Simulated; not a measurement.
# InBAl3, PBEsol: a self-consistent calculation at fixed positions

Program: an electronic-structure code (development build), plane waves with its own PAW datasets. The cell is a known structure type with other elements put in, at an estimated volume. It was generated, and needn't be a real material.

## Input

Lengths are in Å, energies in eV and positions fractional. Keys for the starting density, mixing and convergence are left out.

```yaml
crystal:
  lattice:
    - [2.831268, 4.903899, 0.0]
    - [-2.831268, 4.903899, 0.0]
    - [0.0, 0.0, 5.709984]
  atoms:
    - { symbol: In, position: [0.3333, 0.3334, 0.4999] }
    - { symbol: B, position: [0.0, 0.0, 0.3382] }
    - { symbol: Al, position: [0.0, 0.6601, 0.23403] }
    - { symbol: Al, position: [0.3399, 0.0, 0.23403] }
    - { symbol: Al, position: [0.6601, 0.3399, 0.23403] }
kpoints:
  mp_grid: { grid: [4, 4, 3], shift: [0.0, 0.0, 0.0] }
magnetization:
  spin_polarized: false
scf:
  occupations: { method: cold, width: 0.0452 }
  lower_state_search: "off"
hamiltonian:
  pseudopotentials: { kind: paw }
  xc: pbesol
basis:
  ecutwfc: 420
```

## Result

- Free energy: -7244.6598 eV per cell, -1448.9320 eV per atom (its zero depends on the PAW datasets)
- Energy extrapolated to zero smearing: -7244.6584 eV per cell
- Valence electrons: 25
- k-points at the start of the run: 26
- Spin: not polarised

Electrons near each atom are the smooth valence density's integral over a sphere (radii in Å: In 1.40, B 1.15, Al 1.40). The spheres may overlap, only waves up to 11 Å⁻¹ are summed, and the values aren't ionic charges.

| Atom | Electrons |
|---|---|
| In 1 | 11.71 |
| B 2 | 2.76 |
| Al 3 | 2.10 |
| Al 4 | 2.10 |
| Al 5 | 2.10 |

Long-wave Fourier components of the smooth valence density, as its integral over the cell times exp(-iG·r), in electrons:

| h k l | d, Å | Re | Im |
|---|---|---|---|
| 0 0 1 | 5.710 | -11.8 | -7.72 |
| 0 1 0 | 4.904 | -2.86 | -8.94 |
| 1 0 0 | 4.904 | -2.85 | -8.95 |
| 1 1 0 | 4.904 | -2.85 | 8.95 |
| 0 1 1 | 3.720 | 3.37 | 6.17 |
| 0 1 -1 | 3.720 | 3.54 | 9.23 |
| 1 0 1 | 3.720 | 3.37 | 6.17 |
| 1 0 -1 | 3.720 | 3.53 | 9.24 |
| 1 1 1 | 3.720 | 3.53 | -9.24 |
| 1 1 -1 | 3.720 | 3.37 | -6.17 |
| 0 0 2 | 2.855 | 5.15 | 1.13 |
| 1 -1 0 | 2.831 | 7.99 | -0.71 |
| 2 1 0 | 2.831 | 7.99 | 0.72 |
| 1 2 0 | 2.831 | 7.99 | -0.72 |

This state isn't known to be the ground state.
